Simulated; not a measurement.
# Tl4Ca2F8, a composed functional: a self-consistent calculation at fixed positions

Program: an electronic-structure code (development build), plane waves with its own PAW datasets. The cell is a known structure type with other elements put in, then strained and with its atoms displaced. It was generated, and needn't be a real material.

## Input

Lengths are in Å, energies in eV and positions fractional. Keys for the starting density, mixing and convergence are left out.

```yaml
crystal:
  lattice:
    - [3.436938, -0.012814, 0.065134]
    - [1.739704, -5.788657, -0.028107]
    - [-0.205243, -0.11537, -10.953813]
  atoms:
    - { symbol: Tl, position: [0.347368, 0.282034, 0.923723] }
    - { symbol: Tl, position: [0.630002, 0.732099, 0.436159] }
    - { symbol: Tl, position: [0.661914, 0.713102, 0.063471] }
    - { symbol: Tl, position: [0.365098, 0.273132, 0.579181] }
    - { symbol: Ca, position: [0.054968, 0.8071, 0.745176] }
    - { symbol: Ca, position: [0.897316, 0.212337, 0.250371] }
    - { symbol: F, position: [0.311786, 0.430303, 0.369388] }
    - { symbol: F, position: [0.689654, 0.577557, 0.863314] }
    - { symbol: F, position: [0.675312, 0.57486, 0.639709] }
    - { symbol: F, position: [0.298333, 0.417734, 0.127191] }
    - { symbol: F, position: [0.954365, 0.01217, 0.01593] }
    - { symbol: F, position: [0.046853, 0.002918, 0.487676] }
    - { symbol: F, position: [0.448414, 0.07367, 0.744533] }
    - { symbol: F, position: [0.509293, 0.917281, 0.245513] }
kpoints:
  mp_grid: { grid: [6, 3, 2], shift: [0.5, 0.0, 0.5] }
magnetization:
  spin_polarized: false
scf:
  occupations: { method: fermi_dirac }
  lower_state_search: "off"
hamiltonian:
  pseudopotentials: { kind: paw }
  xc: { exchange: b88, correlation: lda }
basis:
  ecutwfc: 420
```

## Result

- Free energy: -56578.4300 eV per cell, -4041.3164 eV per atom (its zero depends on the PAW datasets)
- Energy extrapolated to zero smearing: -56578.4300 eV per cell
- Valence electrons: 128
- k-points at the start of the run: 18
- Spin: not polarised

Electrons near each atom are the smooth valence density's integral over a sphere (radii in Å: Tl 1.40, Ca 1.40, F 0.96). The spheres may overlap, only waves up to 11 Å⁻¹ are summed, and the values aren't ionic charges.

| Atom | Electrons |
|---|---|
| Tl 1 | 11.37 |
| Tl 2 | 11.38 |
| Tl 3 | 11.37 |
| Tl 4 | 11.42 |
| Ca 5 | 8.39 |
| Ca 6 | 8.34 |
| F 7 | 6.74 |
| F 8 | 6.76 |
| F 9 | 6.75 |
| F 10 | 6.75 |
| F 11 | 6.73 |
| F 12 | 6.75 |
| F 13 | 6.81 |
| F 14 | 6.76 |

Long-wave Fourier components of the smooth valence density, as its integral over the cell times exp(-iG·r), in electrons:

| h k l | d, Å | Re | Im |
|---|---|---|---|
| 0 0 1 | 10.946 | -0.04 | 1.21 |
| 0 1 0 | 5.781 | -1.40 | -0.58 |
| 0 0 2 | 5.473 | 7.61 | -1.70 |
| 0 1 1 | 5.157 | -1.97 | -1.71 |
| 0 1 -1 | 5.068 | -1.40 | 0.05 |
| 0 1 2 | 4.017 | -4.76 | 0.14 |
| 0 1 -2 | 3.933 | -3.48 | 2.00 |
| 0 0 3 | 3.649 | 1.52 | -3.82 |
| 1 1 0 | 3.300 | -14.0 | -1.55 |
| 1 0 0 | 3.286 | -17.1 | -0.20 |
| 1 1 -1 | 3.186 | 2.34 | 5.13 |
| 1 0 -1 | 3.184 | 0.08 | 5.14 |
| 1 1 1 | 3.134 | -5.49 | 0.36 |
| 0 1 3 | 3.116 | 26.3 | -2.99 |

This state isn't known to be the ground state.
